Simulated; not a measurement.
# Cs2F6Ge, PBE: a self-consistent calculation at fixed positions

Program: an electronic-structure code (development build), plane waves with its own PAW datasets. The cell is a known structure type with other elements put in, then strained and with its atoms displaced. It was generated, and needn't be a real material.

## Input

Lengths are in Å, energies in eV and positions fractional. Keys for the starting density, mixing and convergence are left out.

```yaml
crystal:
  lattice:
    - [5.943631, -0.029202, -0.032054]
    - [-2.997105, 5.091207, -0.087838]
    - [-0.026381, -0.098707, 4.84826]
  atoms:
    - { symbol: Cs, position: [0.336311, 0.661406, 0.688702] }
    - { symbol: Cs, position: [0.684471, 0.344142, 0.306112] }
    - { symbol: F, position: [0.140041, 0.849971, 0.217478] }
    - { symbol: F, position: [0.144179, 0.29047, 0.206754] }
    - { symbol: F, position: [0.710964, 0.848276, 0.215386] }
    - { symbol: F, position: [0.838997, 0.151104, 0.803565] }
    - { symbol: F, position: [0.292264, 0.135516, 0.78459] }
    - { symbol: F, position: [0.859055, 0.708865, 0.791178] }
    - { symbol: Ge, position: [0.989584, 0.001895, 0.998422] }
kpoints:
  mp_grid: { grid: [4, 4, 4], shift: [0.0, 0.0, 0.0] }
magnetization:
  spin_polarized: false
scf:
  occupations: { method: fermi_dirac, width: 0.0118 }
  lower_state_search: "off"
hamiltonian:
  pseudopotentials: { kind: paw }
  xc: pbe
basis:
  ecutwfc: 420
```

## Result

- Free energy: -20494.0942 eV per cell, -2277.1216 eV per atom (its zero depends on the PAW datasets)
- Energy extrapolated to zero smearing: -20494.0942 eV per cell
- Valence electrons: 74
- k-points at the start of the run: 36
- Spin: not polarised

Electrons near each atom are the smooth valence density's integral over a sphere (radii in Å: Cs 1.40, F 0.96, Ge 1.40). The spheres may overlap, only waves up to 11 Å⁻¹ are summed, and the values aren't ionic charges.

| Atom | Electrons |
|---|---|
| Cs 1 | 6.73 |
| Cs 2 | 6.74 |
| F 3 | 6.73 |
| F 4 | 6.78 |
| F 5 | 6.76 |
| F 6 | 6.75 |
| F 7 | 6.71 |
| F 8 | 6.77 |
| Ge 9 | 15.18 |

Long-wave Fourier components of the smooth valence density, as its integral over the cell times exp(-iG·r), in electrons:

| h k l | d, Å | Re | Im |
|---|---|---|---|
| 1 -1 0 | 5.151 | 17.2 | 0.25 |
| 1 0 0 | 5.106 | 18.6 | 1.52 |
| 0 1 0 | 5.073 | 17.6 | 0.36 |
| 0 0 1 | 4.845 | 17.0 | -0.18 |
| 0 1 -1 | 3.578 | 13.5 | -1.36 |
| 1 0 -1 | 3.568 | 14.8 | 2.43 |
| 1 -1 1 | 3.549 | 15.0 | 0.32 |
| 1 -1 -1 | 3.510 | 12.7 | 2.08 |
| 1 0 1 | 3.463 | 13.9 | 0.28 |
| 0 1 1 | 3.434 | 15.3 | -0.35 |
| 2 -1 0 | 2.972 | 5.57 | -0.27 |
| 1 -2 0 | 2.953 | 5.42 | -1.18 |
| 1 1 0 | 2.927 | 5.92 | 0.39 |
| 2 -2 0 | 2.576 | -7.07 | 0.82 |

This state isn't known to be the ground state.
